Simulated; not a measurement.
# Nb2P4, PBE: a self-consistent calculation at fixed positions

Program: an electronic-structure code (development build), plane waves with its own PAW datasets. The cell is disordered. It was generated, and needn't be a real material.

## Input

Lengths are in Å, energies in eV and positions fractional. Keys for the starting density, mixing and convergence are left out.

```yaml
crystal:
  lattice:
    - [4.265896, 0.05254, -1.034956]
    - [0.292813, 4.794877, 0.015229]
    - [-0.070711, 0.821071, 4.764061]
  atoms:
    - { symbol: Nb, position: [0.395689, 0.979423, 0.361033] }
    - { symbol: Nb, position: [0.212437, 0.554861, 0.99237] }
    - { symbol: P, position: [0.666317, 0.84435, 0.915197] }
    - { symbol: P, position: [0.584061, 0.448234, 0.632837] }
    - { symbol: P, position: [0.802996, 0.219197, 0.108921] }
    - { symbol: P, position: [0.055606, 0.377208, 0.504631] }
kpoints:
  mp_grid: { grid: [4, 4, 4], shift: [0.5, 0.5, 0.0] }
magnetization:
  spin_polarized: false
scf:
  occupations: { method: fermi_dirac }
  lower_state_search: "off"
hamiltonian:
  pseudopotentials: { kind: paw }
  xc: pbe
basis:
  ecutwfc: 420
```

## Result

- Free energy: -12127.0394 eV per cell, -2021.1732 eV per atom (its zero depends on the PAW datasets)
- Energy extrapolated to zero smearing: -12126.9705 eV per cell
- Valence electrons: 46
- k-points at the start of the run: 32
- Spin: not polarised

Electrons near each atom are the smooth valence density's integral over a sphere (radii in Å: Nb 1.40, P 1.39). The spheres may overlap, only waves up to 11 Å⁻¹ are summed, and the values aren't ionic charges.

| Atom | Electrons |
|---|---|
| Nb 1 | 11.38 |
| Nb 2 | 11.47 |
| P 3 | 4.88 |
| P 4 | 4.95 |
| P 5 | 5.13 |
| P 6 | 4.96 |

Long-wave Fourier components of the smooth valence density, as its integral over the cell times exp(-iG·r), in electrons:

| h k l | d, Å | Re | Im |
|---|---|---|---|
| 0 1 0 | 4.700 | -2.48 | 0.71 |
| 0 0 1 | 4.598 | 3.36 | -4.83 |
| 1 0 0 | 4.227 | -5.38 | -8.63 |
| 0 1 1 | 3.664 | -9.29 | -3.64 |
| 1 0 -1 | 3.618 | 8.65 | -3.46 |
| 1 1 0 | 3.345 | -4.52 | 0.70 |
| 0 1 -1 | 3.006 | -6.37 | 9.67 |
| 1 -1 0 | 2.974 | -9.73 | 4.94 |
| 1 -1 -1 | 2.943 | 1.76 | 2.62 |
| 1 1 -1 | 2.796 | 7.37 | 7.04 |
| 1 0 1 | 2.772 | 0.93 | 0.79 |
| 1 1 1 | 2.622 | 0.12 | 11.5 |
| 0 2 0 | 2.350 | 8.00 | -0.20 |
| 0 0 2 | 2.299 | 5.11 | 4.16 |

This state isn't known to be the ground state.
